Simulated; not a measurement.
# O2Gd2Se, a composed functional: a self-consistent calculation at fixed positions

Program: an electronic-structure code (development build), plane waves with its own PAW datasets. The cell is a known structure type with other elements put in, then strained and with its atoms displaced. It was generated, and needn't be a real material.

## Input

Lengths are in Å, energies in eV and positions fractional. Keys for the starting density, mixing and convergence are left out.

```yaml
crystal:
  lattice:
    - [1.855692, 3.411898, 0.096288]
    - [-1.929871, 3.454725, 0.041179]
    - [0.095364, 0.137341, 6.737027]
  atoms:
    - { symbol: O, position: [0.355804, 0.295058, 0.390586], spin: 0.0 }
    - { symbol: O, position: [0.62752, 0.714256, 0.630257], spin: 0.0 }
    - { symbol: Gd, position: [0.665163, 0.691095, 0.270298], spin: 7.0 }
    - { symbol: Gd, position: [0.343724, 0.369487, 0.73359], spin: -7.0 }
    - { symbol: Se, position: [0.029855, 0.976122, 0.986576], spin: 0.0 }
kpoints:
  mp_grid: { grid: [3, 3, 2], shift: [0, 0, 0] }
magnetization:
  spin_polarized: true
scf:
  occupations: { method: fermi_dirac }
hamiltonian:
  pseudopotentials: { kind: paw }
  xc:
    exchange: hjs_pbesol
    correlation: pbesol
    exx: { coeff: 0.205, omega: 0.161 }
basis:
  ecutwfc: 420
```

## Result

The hybrid ran on the mesh above. Its free energy and density were then corrected to a 6×5×3 mesh, by adding the change that a PBEsol run showed between the two meshes.

- Free energy: -25075.6798 eV per cell, -5015.1360 eV per atom (its zero depends on the PAW datasets)
- Valence electrons: 64
- k-points at the start of the run: 10
- Spin: collinear
- Total spin moment of the cell: about 0.0 μB

Electrons near each atom are the smooth valence density's integral over a sphere (radii in Å: O 0.95, Gd 1.40, Se 1.40). The spheres may overlap, only waves up to 11 Å⁻¹ are summed, and the values aren't ionic charges. The spin moments are the program's own, from other spheres that don't overlap.

| Atom | Electrons | Spin moment, μB |
|---|---|---|
| O 1 | 5.69 | -0.02 |
| O 2 | 5.70 | 0.02 |
| Gd 3 | 15.71 | 6.82 |
| Gd 4 | 15.80 | -6.84 |
| Se 5 | 15.35 | 0.00 |

Long-wave Fourier components of the smooth valence density, as its integral over the cell times exp(-iG·r), in electrons:

| h k l | d, Å | Re | Im |
|---|---|---|---|
| 0 0 1 | 6.731 | 2.67 | 1.87 |
| 1 1 0 | 3.430 | -3.53 | 1.61 |
| 0 0 2 | 3.365 | -9.95 | 2.41 |
| 0 1 0 | 3.346 | -2.76 | 4.10 |
| 1 0 0 | 3.281 | -6.90 | -2.18 |
| 1 1 1 | 3.108 | 2.81 | 4.30 |
| 1 1 -1 | 3.007 | 28.8 | -5.45 |
| 0 1 -1 | 3.003 | 2.76 | 3.91 |
| 1 0 1 | 3.003 | 29.4 | -1.90 |
| 0 1 1 | 2.989 | 24.6 | -0.81 |
| 1 0 -1 | 2.899 | 3.40 | -1.58 |
| 1 1 2 | 2.453 | 13.1 | -0.64 |
| 1 0 2 | 2.404 | 20.1 | -0.87 |
| 0 1 -2 | 2.380 | 13.4 | -2.82 |

This state isn't known to be the ground state.
